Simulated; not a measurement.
# O6WBa2Ni, a composed functional: a self-consistent calculation at fixed positions

Program: an electronic-structure code (development build), plane waves with its own PAW datasets. The cell matches entry 1537303 of the Crystallography Open Database, at 1.019 times its volume per atom.

## Input

Lengths are in Å, energies in eV and positions fractional. Keys for the starting density, mixing and convergence are left out.

```yaml
crystal:
  lattice:
    - [0.0, 4.0588716, 4.0588716]
    - [4.0588716, 0.0, 4.0588716]
    - [4.0588716, 4.0588716, 0.0]
  atoms:
    - { symbol: O, position: [0.77, 0.23, 0.23] }
    - { symbol: O, position: [0.23, 0.77, 0.23] }
    - { symbol: O, position: [0.23, 0.77, 0.77] }
    - { symbol: O, position: [0.77, 0.23, 0.77] }
    - { symbol: O, position: [0.23, 0.23, 0.77] }
    - { symbol: O, position: [0.77, 0.77, 0.23] }
    - { symbol: W, position: [0.0, 0.0, 0.0] }
    - { symbol: Ba, position: [0.25, 0.25, 0.25] }
    - { symbol: Ba, position: [0.75, 0.75, 0.75] }
    - { symbol: Ni, position: [0.5, 0.5, 0.5] }
kpoints:
  mp_grid: { grid: [4, 4, 4], shift: [0.0, 0.0, 0.0] }
magnetization:
  spin_polarized: false
scf:
  occupations: { method: gaussian, width: 0.0826 }
  lower_state_search: "off"
hamiltonian:
  pseudopotentials: { kind: paw }
  xc: { exchange: r2scan, correlation: pbe }
basis:
  ecutwfc: 500
```

## Result

- Free energy: -31588.1034 eV per cell, -3158.8103 eV per atom (its zero depends on the PAW datasets)
- Energy extrapolated to zero smearing: -31588.0826 eV per cell
- Valence electrons: 88
- k-points at the start of the run: 8
- Spin: not polarised

Electrons near each atom are the smooth valence density's integral over a sphere (radii in Å: O 0.95, W 1.40, Ba 1.40, Ni 1.38). The spheres may overlap, only waves up to 11 Å⁻¹ are summed, and the values aren't ionic charges.

| Atom | Electrons |
|---|---|
| O 1 | 5.82 |
| O 2 | 5.82 |
| O 3 | 5.82 |
| O 4 | 5.82 |
| O 5 | 5.82 |
| O 6 | 5.82 |
| W 7 | 14.11 |
| Ba 8 | 7.40 |
| Ba 9 | 7.40 |
| Ni 10 | 17.17 |

Long-wave Fourier components of the smooth valence density, as its integral over the cell times exp(-iG·r), in electrons:

| h k l | d, Å | Re | Im |
|---|---|---|---|
| 0 0 1 | 4.687 | -1.44 | 0.00 |
| 0 1 0 | 4.687 | -1.44 | 0.00 |
| 1 0 0 | 4.687 | -1.44 | 0.00 |
| 1 1 1 | 4.687 | -1.44 | 0.00 |
| 0 1 1 | 4.059 | 24.5 | 0.00 |
| 1 0 1 | 4.059 | 24.5 | 0.00 |
| 1 1 0 | 4.059 | 24.5 | 0.00 |
| 1 2 1 | 2.870 | 17.9 | 0.00 |
| 2 1 1 | 2.870 | 17.9 | 0.00 |
| 0 1 -1 | 2.870 | 17.9 | 0.00 |
| 1 0 -1 | 2.870 | 17.9 | 0.00 |
| 1 1 2 | 2.870 | 17.9 | 0.00 |
| 1 -1 0 | 2.870 | 17.9 | 0.00 |
| 0 1 2 | 2.448 | -7.56 | 0.00 |

This state isn't known to be the ground state.
